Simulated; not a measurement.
# Li2PbSiS4, B3LYP: a self-consistent calculation at fixed positions

Program: an electronic-structure code (development build), plane waves with its own PAW datasets. The cell is strained, with displaced atoms. It was generated, and needn't be a real material.

## Input

Lengths are in Å, energies in eV and positions fractional. Keys for the starting density, mixing and convergence are left out.

```yaml
crystal:
  lattice:
    - [-3.294275, 3.221343, 3.808418]
    - [3.303139, -3.362833, 3.93405]
    - [3.391047, 3.459604, -3.926644]
  atoms:
    - { symbol: Li, position: [0.747139, 0.248329, 0.538749] }
    - { symbol: Li, position: [0.28475, 0.776686, 0.521508] }
    - { symbol: Pb, position: [0.495577, 0.523876, 0.031135] }
    - { symbol: Si, position: [0.035508, 0.999497, 0.030473] }
    - { symbol: S, position: [0.348308, 0.348029, 0.411882] }
    - { symbol: S, position: [0.665102, 0.088751, 0.018245] }
    - { symbol: S, position: [0.966559, 0.023738, 0.655077] }
    - { symbol: S, position: [0.022515, 0.676715, 0.008638] }
kpoints:
  mp_grid: { grid: [2, 2, 2], shift: [0, 0, 0] }
magnetization:
  spin_polarized: false
scf:
  occupations: { method: methfessel_paxton, width: 0.262 }
hamiltonian:
  pseudopotentials: { kind: paw }
  xc: b3lyp
basis:
  ecutwfc: 420
```

## Result

The hybrid ran on the mesh above. Its free energy and density were then corrected to a 4×4×4 mesh, by adding the change that a BLYP run showed between the two meshes.

- Free energy: -16606.9467 eV per cell, -2075.8683 eV per atom (its zero depends on the PAW datasets)
- Valence electrons: 48
- k-points at the start of the run: 8
- Spin: not polarised

Electrons near each atom are the smooth valence density's integral over a sphere (radii in Å: Li 1.40, Pb 1.40, Si 1.40, S 1.32). The spheres may overlap, only waves up to 11 Å⁻¹ are summed, and the values aren't ionic charges.

| Atom | Electrons |
|---|---|
| Li 1 | 2.87 |
| Li 2 | 2.55 |
| Pb 3 | 11.73 |
| Si 4 | 4.06 |
| S 5 | 5.46 |
| S 6 | 5.32 |
| S 7 | 5.38 |
| S 8 | 5.63 |

Long-wave Fourier components of the smooth valence density, as its integral over the cell times exp(-iG·r), in electrons:

| h k l | d, Å | Re | Im |
|---|---|---|---|
| 0 1 -1 | 5.147 | -5.96 | 0.35 |
| 0 1 0 | 5.069 | -3.94 | -1.27 |
| 1 0 -1 | 5.054 | -3.00 | -1.56 |
| 1 0 0 | 4.967 | -4.88 | -0.17 |
| 0 0 1 | 4.796 | 10.5 | -0.99 |
| 1 -1 0 | 4.659 | 9.83 | 1.39 |
| 1 1 -1 | 3.869 | 2.34 | 0.93 |
| 1 -1 -1 | 3.346 | 4.64 | 0.71 |
| 1 -1 1 | 3.338 | 3.22 | -2.04 |
| 1 1 -2 | 3.047 | 10.9 | 12.6 |
| 0 2 -1 | 3.017 | 9.17 | -9.34 |
| 1 1 0 | 2.977 | 12.8 | 6.10 |
| 2 0 -1 | 2.938 | 12.1 | -6.50 |
| 0 1 -2 | 2.845 | -7.48 | 3.03 |

This state isn't known to be the ground state.
